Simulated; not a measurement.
# Li2La2Ti2O8, r2SCAN: a self-consistent calculation at fixed positions

Program: an electronic-structure code (development build), plane waves with its own PAW datasets. The cell matches entry 1544429 of the Crystallography Open Database, at 1.037 times its volume per atom.

## Input

Lengths are in Å, energies in eV and positions fractional. Keys for the starting density, mixing and convergence are left out.

```yaml
crystal:
  lattice:
    - [3.817985, 0.0, 0.0]
    - [0.0, 3.817985, 0.0]
    - [0.0, 0.0, 12.230853]
  atoms:
    - { symbol: Li, position: [0.0, 0.0, 0.0] }
    - { symbol: Li, position: [0.5, 0.5, 0.0] }
    - { symbol: La, position: [0.0, 0.5, 0.3802] }
    - { symbol: La, position: [0.5, 0.0, 0.6198] }
    - { symbol: Ti, position: [0.0, 0.5, 0.795] }
    - { symbol: Ti, position: [0.5, 0.0, 0.205] }
    - { symbol: O, position: [0.0, 0.0, 0.757] }
    - { symbol: O, position: [0.5, 0.5, 0.757] }
    - { symbol: O, position: [0.5, 0.5, 0.243] }
    - { symbol: O, position: [0.0, 0.0, 0.243] }
    - { symbol: O, position: [0.0, 0.5, 0.582] }
    - { symbol: O, position: [0.5, 0.0, 0.418] }
    - { symbol: O, position: [0.0, 0.5, 0.941] }
    - { symbol: O, position: [0.5, 0.0, 0.059] }
kpoints:
  mp_grid: { grid: [5, 5, 2], shift: [0.5, 0.5, 0.0] }
magnetization:
  spin_polarized: false
scf:
  occupations: { method: gaussian, width: 0.1141 }
  lower_state_search: "off"
hamiltonian:
  pseudopotentials: { kind: paw }
  xc: r2scan
total_charge: -1
basis:
  ecutwfc: 500
```

## Result

- Free energy: -22511.4238 eV per cell, -1607.9588 eV per atom (its zero depends on the PAW datasets)
- Energy extrapolated to zero smearing: -22511.4188 eV per cell
- Valence electrons: 101
- k-points at the start of the run: 12
- Spin: not polarised

Electrons near each atom are the smooth valence density's integral over a sphere (radii in Å: Li 1.40, La 1.40, Ti 1.40, O 0.95). The spheres may overlap, only waves up to 11 Å⁻¹ are summed, and the values aren't ionic charges.

| Atom | Electrons |
|---|---|
| Li 1 | 3.30 |
| Li 2 | 3.30 |
| La 3 | 8.23 |
| La 4 | 8.23 |
| Ti 5 | 12.10 |
| Ti 6 | 12.10 |
| O 7 | 5.80 |
| O 8 | 5.80 |
| O 9 | 5.80 |
| O 10 | 5.80 |
| O 11 | 5.66 |
| O 12 | 5.66 |
| O 13 | 5.80 |
| O 14 | 5.80 |

Long-wave Fourier components of the smooth valence density, as its integral over the cell times exp(-iG·r), in electrons:

| h k l | d, Å | Re | Im |
|---|---|---|---|
| 0 0 1 | 12.231 | -1.00 | 0.00 |
| 0 0 2 | 6.115 | -19.6 | 0.00 |
| 0 0 3 | 4.077 | 0.53 | 0.00 |
| 0 1 1 | 3.644 | 0.00 | -17.1 |
| 0 1 -1 | 3.644 | 0.00 | 17.1 |
| 1 0 1 | 3.644 | 0.00 | 17.1 |
| 1 0 -1 | 3.644 | 0.00 | -17.1 |
| 0 1 2 | 3.239 | 0.00 | -15.5 |
| 0 1 -2 | 3.239 | 0.00 | 15.5 |
| 1 0 2 | 3.239 | 0.00 | 15.5 |
| 1 0 -2 | 3.239 | 0.00 | -15.5 |
| 0 0 4 | 3.058 | 16.5 | 0.00 |
| 0 1 3 | 2.787 | 0.00 | -2.12 |
| 0 1 -3 | 2.787 | 0.00 | 2.12 |

This state isn't known to be the ground state.
